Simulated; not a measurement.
# O6B2Co2, PBE: a self-consistent calculation at fixed positions

Program: an electronic-structure code (development build), plane waves with its own PAW datasets. The cell is a known structure type with other elements put in, at an estimated volume. It was generated, and needn't be a real material.

## Input

Lengths are in Å, energies in eV and positions fractional. Keys for the starting density, mixing and convergence are left out.

```yaml
crystal:
  lattice:
    - [2.28999141, 3.96637979, 0.0]
    - [-2.28999141, 3.96637979, 0.0]
    - [0.0, 0.0, 3.94910849]
  atoms:
    - { symbol: O, position: [0.83333, 0.83333, 0.25] }
    - { symbol: O, position: [0.16667, 0.66666, 0.75] }
    - { symbol: O, position: [0.33334, 0.83333, 0.25] }
    - { symbol: O, position: [0.16667, 0.16667, 0.75] }
    - { symbol: O, position: [0.83333, 0.33334, 0.25] }
    - { symbol: O, position: [0.66666, 0.16667, 0.75] }
    - { symbol: B, position: [0.3333, 0.3334, 0.25] }
    - { symbol: B, position: [0.6666, 0.6667, 0.75] }
    - { symbol: Co, position: [0.0, 0.0, 0.0] }
    - { symbol: Co, position: [0.0, 0.0, 0.5] }
kpoints:
  mp_grid: { grid: [5, 5, 5], shift: [0.0, 0.0, 0.0] }
magnetization:
  spin_polarized: true
  magnetic_field: 66.33
scf:
  occupations: { method: gaussian, width: 0.1016 }
hamiltonian:
  pseudopotentials: { kind: paw }
  xc: pbe
total_charge: -1
basis:
  ecutwfc: 420
```

## Result

- Free energy: -13927.1033 eV per cell, -1392.7103 eV per atom (its zero depends on the PAW datasets)
- Energy extrapolated to zero smearing: -13927.0865 eV per cell
- Valence electrons: 77
- k-points at the start of the run: 27
- Spin: collinear
- Total spin moment of the cell: about 0.1 μB

Electrons near each atom are the smooth valence density's integral over a sphere (radii in Å: O 0.95, B 1.15, Co 1.39). The spheres may overlap, only waves up to 11 Å⁻¹ are summed, and the values aren't ionic charges. The spin moments are the program's own, from other spheres that don't overlap.

| Atom | Electrons | Spin moment, μB |
|---|---|---|
| O 1 | 5.99 | 0.01 |
| O 2 | 5.99 | 0.01 |
| O 3 | 5.99 | 0.01 |
| O 4 | 5.99 | 0.01 |
| O 5 | 5.99 | 0.01 |
| O 6 | 5.99 | 0.01 |
| B 7 | 2.09 | 0.01 |
| B 8 | 2.09 | 0.01 |
| Co 9 | 23.24 | 0.01 |
| Co 10 | 23.24 | 0.01 |

Long-wave Fourier components of the smooth valence density, as its integral over the cell times exp(-iG·r), in electrons:

| h k l | d, Å | Re | Im |
|---|---|---|---|
| 0 1 0 | 3.966 | 31.3 | 0.00 |
| 1 0 0 | 3.966 | 31.3 | 0.00 |
| 1 1 0 | 3.966 | 31.3 | 0.00 |
| 0 1 1 | 2.799 | 5.61 | 0.00 |
| 0 1 -1 | 2.799 | -5.61 | 0.00 |
| 1 0 1 | 2.799 | 5.61 | 0.00 |
| 1 0 -1 | 2.799 | -5.61 | 0.00 |
| 1 1 1 | 2.799 | -5.61 | 0.00 |
| 1 1 -1 | 2.799 | 5.61 | 0.00 |
| 1 -1 0 | 2.290 | 15.3 | 0.00 |
| 1 2 0 | 2.290 | 15.3 | 0.00 |
| 2 1 0 | 2.290 | 15.3 | 0.00 |
| 0 2 0 | 1.983 | 9.72 | 0.00 |
| 2 0 0 | 1.983 | 9.72 | 0.00 |

This state isn't known to be the ground state.
